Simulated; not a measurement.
# K2La2Ti2O8, PBE: a self-consistent calculation at fixed positions

Program: an electronic-structure code (development build), plane waves with its own PAW datasets. The cell matches entry 2229871 of the Crystallography Open Database, at 1.007 times its volume per atom.

## Input

Lengths are in Å, energies in eV and positions fractional. Keys for the starting density, mixing and convergence are left out.

```yaml
crystal:
  lattice:
    - [3.850972, 0.0, 0.0]
    - [0.0, 3.850972, 0.0]
    - [0.0, 0.0, 13.502537]
  atoms:
    - { symbol: K, position: [0.25, 0.25, 0.595] }
    - { symbol: K, position: [0.75, 0.75, 0.405] }
    - { symbol: La, position: [0.25, 0.25, 0.89446] }
    - { symbol: La, position: [0.75, 0.75, 0.10554] }
    - { symbol: Ti, position: [0.75, 0.75, 0.74203] }
    - { symbol: Ti, position: [0.25, 0.25, 0.25797] }
    - { symbol: O, position: [0.75, 0.25, 0.7723] }
    - { symbol: O, position: [0.25, 0.75, 0.7723] }
    - { symbol: O, position: [0.25, 0.75, 0.2277] }
    - { symbol: O, position: [0.75, 0.25, 0.2277] }
    - { symbol: O, position: [0.25, 0.25, 0.3897] }
    - { symbol: O, position: [0.75, 0.75, 0.6103] }
    - { symbol: O, position: [0.25, 0.25, 0.0681] }
    - { symbol: O, position: [0.75, 0.75, 0.9319] }
kpoints:
  mp_grid: { grid: [5, 5, 2], shift: [0.5, 0.5, 0.5] }
magnetization:
  spin_polarized: false
scf:
  occupations: { method: gaussian, width: 0.0101 }
  lower_state_search: "off"
hamiltonian:
  pseudopotentials: { kind: paw }
  xc: pbe
basis:
  ecutwfc: 420
```

## Result

- Free energy: -25136.5882 eV per cell, -1795.4706 eV per atom (its zero depends on the PAW datasets)
- Energy extrapolated to zero smearing: -25136.5882 eV per cell
- Valence electrons: 112
- k-points at the start of the run: 6
- Spin: not polarised

Electrons near each atom are the smooth valence density's integral over a sphere (radii in Å: K 1.40, La 1.40, Ti 1.40, O 0.95). The spheres may overlap, only waves up to 11 Å⁻¹ are summed, and the values aren't ionic charges.

| Atom | Electrons |
|---|---|
| K 1 | 7.90 |
| K 2 | 7.90 |
| La 3 | 8.24 |
| La 4 | 8.24 |
| Ti 5 | 12.08 |
| Ti 6 | 12.08 |
| O 7 | 5.75 |
| O 8 | 5.75 |
| O 9 | 5.75 |
| O 10 | 5.75 |
| O 11 | 5.67 |
| O 12 | 5.67 |
| O 13 | 5.62 |
| O 14 | 5.62 |

Long-wave Fourier components of the smooth valence density, as its integral over the cell times exp(-iG·r), in electrons:

| h k l | d, Å | Re | Im |
|---|---|---|---|
| 0 0 1 | 13.502 | 5.82 | 0.00 |
| 0 0 2 | 6.751 | -23.4 | 0.00 |
| 0 0 3 | 4.501 | -0.13 | 0.00 |
| 0 1 1 | 3.703 | -13.8 | 0.00 |
| 0 1 -1 | 3.703 | 13.8 | 0.00 |
| 1 0 1 | 3.703 | -13.8 | 0.00 |
| 1 0 -1 | 3.703 | 13.8 | 0.00 |
| 0 0 4 | 3.376 | 4.44 | 0.00 |
| 0 1 2 | 3.345 | 2.77 | 0.00 |
| 0 1 -2 | 3.345 | -2.77 | 0.00 |
| 1 0 2 | 3.345 | 2.77 | 0.00 |
| 1 0 -2 | 3.345 | -2.77 | 0.00 |
| 0 1 3 | 2.926 | 14.3 | 0.00 |
| 0 1 -3 | 2.926 | -14.3 | 0.00 |

This state isn't known to be the ground state.
